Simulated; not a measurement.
# Ag2S3SeFe2, r2SCAN: a self-consistent calculation at fixed positions

Program: an electronic-structure code (development build), plane waves with its own PAW datasets. The cell is a crystal's, with a point defect. It was generated, and needn't be a real material.

## Input

Lengths are in Å, energies in eV and positions fractional. Keys for the starting density, mixing and convergence are left out.

```yaml
crystal:
  lattice:
    - [0.027948, 5.847979, 0.059792]
    - [5.779937, 0.027948, 0.012938]
    - [2.89217, 2.883559, -5.222474]
  atoms:
    - { symbol: Ag, position: [0.979117, 0.994083, 0.032727] }
    - { symbol: Ag, position: [0.783702, 0.260337, 0.486397] }
    - { symbol: S, position: [0.363662, 0.392746, 0.778505] }
    - { symbol: S, position: [0.586648, 0.138148, 0.223994] }
    - { symbol: S, position: [0.879397, 0.833665, 0.748822] }
    - { symbol: Se, position: [0.179466, 0.623769, 0.24077] }
    - { symbol: Fe, position: [0.489484, 0.494692, 0.001601] }
    - { symbol: Fe, position: [0.239915, 0.739574, 0.50248] }
kpoints:
  mp_grid: { grid: [4, 4, 4], shift: [0.5, 0.5, 0.5] }
magnetization:
  spin_polarized: false
scf:
  occupations: { method: fermi_dirac }
  lower_state_search: "off"
hamiltonian:
  pseudopotentials: { kind: paw }
  xc: r2scan
basis:
  ecutwfc: 500
```

## Result

- Free energy: -32374.4030 eV per cell, -4046.8004 eV per atom (its zero depends on the PAW datasets)
- Energy extrapolated to zero smearing: -32374.2768 eV per cell
- Valence electrons: 104
- k-points at the start of the run: 32
- Spin: not polarised

Electrons near each atom are the smooth valence density's integral over a sphere (radii in Å: Ag 1.40, S 1.32, Se 1.40, Fe 1.40). The spheres may overlap, only waves up to 11 Å⁻¹ are summed, and the values aren't ionic charges.

| Atom | Electrons |
|---|---|
| Ag 1 | 18.04 |
| Ag 2 | 17.97 |
| S 3 | 5.33 |
| S 4 | 5.36 |
| S 5 | 5.30 |
| Se 6 | 15.32 |
| Fe 7 | 15.93 |
| Fe 8 | 15.57 |

Long-wave Fourier components of the smooth valence density, as its integral over the cell times exp(-iG·r), in electrons:

| h k l | d, Å | Re | Im |
|---|---|---|---|
| 0 0 1 | 5.258 | 2.05 | -13.9 |
| 1 0 0 | 5.155 | 8.85 | -7.27 |
| 0 1 0 | 5.074 | -7.85 | 5.14 |
| 1 0 1 | 5.066 | -11.2 | -6.82 |
| 0 1 1 | 5.056 | 6.74 | 4.40 |
| 1 1 1 | 4.130 | 8.74 | -0.34 |
| 1 -1 0 | 4.091 | -8.07 | 6.81 |
| 1 1 0 | 3.276 | 52.5 | 21.0 |
| 1 -1 -1 | 3.247 | 45.5 | -17.4 |
| 1 1 2 | 3.220 | 48.0 | -21.6 |
| 1 -1 1 | 3.211 | 52.6 | 16.9 |
| 1 0 -1 | 3.034 | 3.94 | 4.04 |
| 0 1 -1 | 3.003 | -1.81 | -1.87 |
| 0 1 2 | 2.991 | 8.88 | -12.8 |

This state isn't known to be the ground state.
